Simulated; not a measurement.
# Cu2P2, r2SCAN +U: a self-consistent calculation at fixed positions

Program: an electronic-structure code (development build), plane waves with its own PAW datasets. The cell is a known structure type with other elements put in, at an estimated volume. It was generated, and needn't be a real material.

## Input

Lengths are in Å, energies in eV and positions fractional. Keys for the starting density, mixing and convergence are left out.

```yaml
crystal:
  lattice:
    - [2.64115699, 2.64115699, 0.0]
    - [-2.64115699, 2.64115699, 0.0]
    - [0.0, 0.0, 5.28231398]
  atoms:
    - { symbol: Cu, position: [0.0, 0.0, 0.0], spin: 2.0 }
    - { symbol: Cu, position: [0.5, 0.5, 0.5], spin: 2.0 }
    - { symbol: P, position: [0.5, 0.0, 0.25] }
    - { symbol: P, position: [0.0, 0.5, 0.75] }
kpoints:
  mp_grid: { grid: [5, 5, 4], shift: [0.0, 0.0, 0.5] }
magnetization:
  spin_polarized: true
scf:
  occupations: { method: fermi_dirac }
hamiltonian:
  pseudopotentials: { kind: paw }
  xc: r2scan
  hubbard:
    projectors: all-electron-ortho-atomic
    sites: [{ species: Cu, l: d, u_eff: 3.18 }]
basis:
  ecutwfc: 500
```

## Result

- Free energy: -14778.5092 eV per cell, -3694.6273 eV per atom (its zero depends on the PAW datasets)
- Energy extrapolated to zero smearing: -14778.4678 eV per cell
- Valence electrons: 48
- k-points at the start of the run: 12
- Spin: collinear, with every site's spin moment under 0.01 μB

Electrons near each atom are the smooth valence density's integral over a sphere (radii in Å: Cu 1.40, P 1.39). The spheres may overlap, only waves up to 11 Å⁻¹ are summed, and the values aren't ionic charges.

| Atom | Electrons |
|---|---|
| Cu 1 | 18.95 |
| Cu 2 | 18.95 |
| P 3 | 4.42 |
| P 4 | 4.42 |

Long-wave Fourier components of the smooth valence density, as its integral over the cell times exp(-iG·r), in electrons:

| h k l | d, Å | Re | Im |
|---|---|---|---|
| 0 1 1 | 3.050 | 29.3 | -3.50 |
| 0 1 -1 | 3.050 | 29.3 | 3.50 |
| 1 0 1 | 3.050 | 29.3 | 3.50 |
| 1 0 -1 | 3.050 | 29.3 | -3.50 |
| 0 0 2 | 2.641 | 24.9 | 0.00 |
| 1 1 0 | 2.641 | 24.9 | 0.00 |
| 1 -1 0 | 2.641 | 24.9 | 0.00 |
| 0 2 0 | 1.868 | 21.8 | 0.00 |
| 1 1 2 | 1.868 | 21.8 | 0.00 |
| 1 1 -2 | 1.868 | 21.8 | 0.00 |
| 1 -1 2 | 1.868 | 21.8 | 0.00 |
| 1 -1 -2 | 1.868 | 21.8 | 0.00 |
| 2 0 0 | 1.868 | 21.8 | 0.00 |
| 1 2 1 | 1.593 | 18.3 | -0.30 |

This state isn't known to be the ground state.
